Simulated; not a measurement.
# Si2Ag2Gd, PBE: a self-consistent calculation at fixed positions

Program: an electronic-structure code (development build), plane waves with its own PAW datasets. The cell is strained, with displaced atoms. It was generated, and needn't be a real material.

## Input

Lengths are in Å, energies in eV and positions fractional. Keys for the starting density, mixing and convergence are left out.

```yaml
crystal:
  lattice:
    - [-0.037288, 4.096114, -0.084749]
    - [4.142397, -0.037288, -0.016261]
    - [2.073531, 2.138733, -5.58536]
  atoms:
    - { symbol: Si, position: [0.352984, 0.38233, 0.242165] }
    - { symbol: Si, position: [0.632593, 0.619587, 0.768988] }
    - { symbol: Ag, position: [0.713648, 0.183646, 0.473288] }
    - { symbol: Ag, position: [0.247108, 0.764005, 0.469241] }
    - { symbol: Gd, position: [0.008993, 0.045722, 0.016958] }
kpoints:
  mp_grid: { grid: [5, 5, 3], shift: [0.5, 0.0, 0.0] }
magnetization:
  spin_polarized: false
scf:
  occupations: { method: fermi_dirac }
  lower_state_search: "off"
hamiltonian:
  pseudopotentials: { kind: paw }
  xc: pbe
basis:
  ecutwfc: 420
```

## Result

- Free energy: -25778.7186 eV per cell, -5155.7437 eV per atom (its zero depends on the PAW datasets)
- Energy extrapolated to zero smearing: -25778.2865 eV per cell
- Valence electrons: 64
- k-points at the start of the run: 38
- Spin: not polarised

Electrons near each atom are the smooth valence density's integral over a sphere (radii in Å: Si 1.40, Ag 1.40, Gd 1.40). The spheres may overlap, only waves up to 11 Å⁻¹ are summed, and the values aren't ionic charges.

| Atom | Electrons |
|---|---|
| Si 1 | 3.66 |
| Si 2 | 3.37 |
| Ag 3 | 18.45 |
| Ag 4 | 18.43 |
| Gd 5 | 15.84 |

Long-wave Fourier components of the smooth valence density, as its integral over the cell times exp(-iG·r), in electrons:

| h k l | d, Å | Re | Im |
|---|---|---|---|
| 0 0 1 | 5.531 | -17.4 | -7.60 |
| 1 0 1 | 3.890 | 12.0 | -1.30 |
| 0 1 1 | 3.889 | 2.32 | -7.17 |
| 0 1 0 | 3.868 | 16.6 | -2.41 |
| 1 0 0 | 3.789 | 7.10 | -1.21 |
| 1 -1 0 | 2.938 | -12.5 | 3.49 |
| 1 1 1 | 2.885 | -9.61 | -14.8 |
| 1 0 2 | 2.797 | 8.68 | -3.56 |
| 0 0 2 | 2.766 | 29.9 | 6.40 |
| 0 1 2 | 2.765 | 14.2 | -2.11 |
| 0 1 -1 | 2.743 | 4.34 | -1.63 |
| 1 0 -1 | 2.686 | 13.2 | 0.39 |
| 1 -1 1 | 2.620 | 31.5 | 4.22 |
| 1 1 2 | 2.595 | 24.8 | 7.93 |

This state isn't known to be the ground state.
